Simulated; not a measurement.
# Yb6Fe10, PBE: a self-consistent calculation at fixed positions

Program: an electronic-structure code (development build), plane waves with its own PAW datasets. The cell is a known structure type with other elements put in, then strained and with its atoms displaced. It was generated, and needn't be a real material.

## Input

Lengths are in Å, energies in eV and positions fractional. Keys for the starting density, mixing and convergence are left out.

```yaml
crystal:
  lattice:
    - [4.405954, 3.486023, 0.166171]
    - [4.513732, -3.62053, 0.251423]
    - [-0.425051, 0.108293, -9.276534]
  atoms:
    - { symbol: Yb, position: [0.106973, 0.889623, 0.753314] }
    - { symbol: Yb, position: [0.871946, 0.116282, 0.244581] }
    - { symbol: Yb, position: [0.279635, 0.307053, 0.001563] }
    - { symbol: Yb, position: [0.713051, 0.718577, 0.503732] }
    - { symbol: Yb, position: [0.721024, 0.699211, 0.003736] }
    - { symbol: Yb, position: [0.283818, 0.297826, 0.498524] }
    - { symbol: Fe, position: [0.991127, 0.419186, 0.738499] }
    - { symbol: Fe, position: [0.011276, 0.57853, 0.24886] }
    - { symbol: Fe, position: [0.415967, 0.001874, 0.250521] }
    - { symbol: Fe, position: [0.557967, 0.006167, 0.7528] }
    - { symbol: Fe, position: [0.793817, 0.188936, 0.535895] }
    - { symbol: Fe, position: [0.178735, 0.810257, 0.051447] }
    - { symbol: Fe, position: [0.209445, 0.794753, 0.450874] }
    - { symbol: Fe, position: [0.774185, 0.200851, 0.946111] }
    - { symbol: Fe, position: [0.517043, 0.484809, 0.744236] }
    - { symbol: Fe, position: [0.473572, 0.509964, 0.251233] }
kpoints:
  mp_grid: { grid: [4, 3, 2], shift: [0.5, 0.5, 0.0] }
magnetization:
  spin_polarized: false
scf:
  occupations: { method: fermi_dirac }
  lower_state_search: "off"
hamiltonian:
  pseudopotentials: { kind: paw }
  xc: pbe
basis:
  ecutwfc: 420
```

## Result

- Free energy: -127564.0853 eV per cell, -7972.7553 eV per atom (its zero depends on the PAW datasets)
- Energy extrapolated to zero smearing: -127563.0948 eV per cell
- Valence electrons: 304
- k-points at the start of the run: 12
- Spin: not polarised

Electrons near each atom are the smooth valence density's integral over a sphere (radii in Å: Yb 1.40, Fe 1.40). The spheres may overlap, only waves up to 11 Å⁻¹ are summed, and the values aren't ionic charges.

| Atom | Electrons |
|---|---|
| Yb 1 | 22.14 |
| Yb 2 | 22.18 |
| Yb 3 | 22.13 |
| Yb 4 | 22.13 |
| Yb 5 | 22.12 |
| Yb 6 | 22.16 |
| Fe 7 | 15.46 |
| Fe 8 | 15.52 |
| Fe 9 | 15.44 |
| Fe 10 | 15.47 |
| Fe 11 | 15.50 |
| Fe 12 | 15.52 |
| Fe 13 | 15.51 |
| Fe 14 | 15.53 |
| Fe 15 | 15.40 |
| Fe 16 | 15.44 |

Long-wave Fourier components of the smooth valence density, as its integral over the cell times exp(-iG·r), in electrons:

| h k l | d, Å | Re | Im |
|---|---|---|---|
| 0 0 1 | 9.245 | -0.76 | -1.49 |
| 0 1 0 | 5.628 | 1.43 | -1.03 |
| 1 0 0 | 5.473 | 4.34 | -0.02 |
| 0 1 -1 | 4.977 | -5.51 | -0.88 |
| 1 0 -1 | 4.794 | 8.86 | 1.89 |
| 0 1 1 | 4.654 | 3.61 | 0.33 |
| 1 0 1 | 4.629 | -3.83 | 0.52 |
| 0 0 2 | 4.622 | 2.91 | -2.53 |
| 1 1 0 | 4.444 | 4.08 | 8.18 |
| 1 1 -1 | 4.157 | -2.93 | 2.97 |
| 1 1 1 | 3.869 | 5.52 | 0.63 |
| 0 1 -2 | 3.712 | -14.8 | -1.04 |
| 1 0 -2 | 3.603 | -8.06 | 6.01 |
| 1 -1 0 | 3.551 | 14.7 | -0.94 |

This state isn't known to be the ground state.
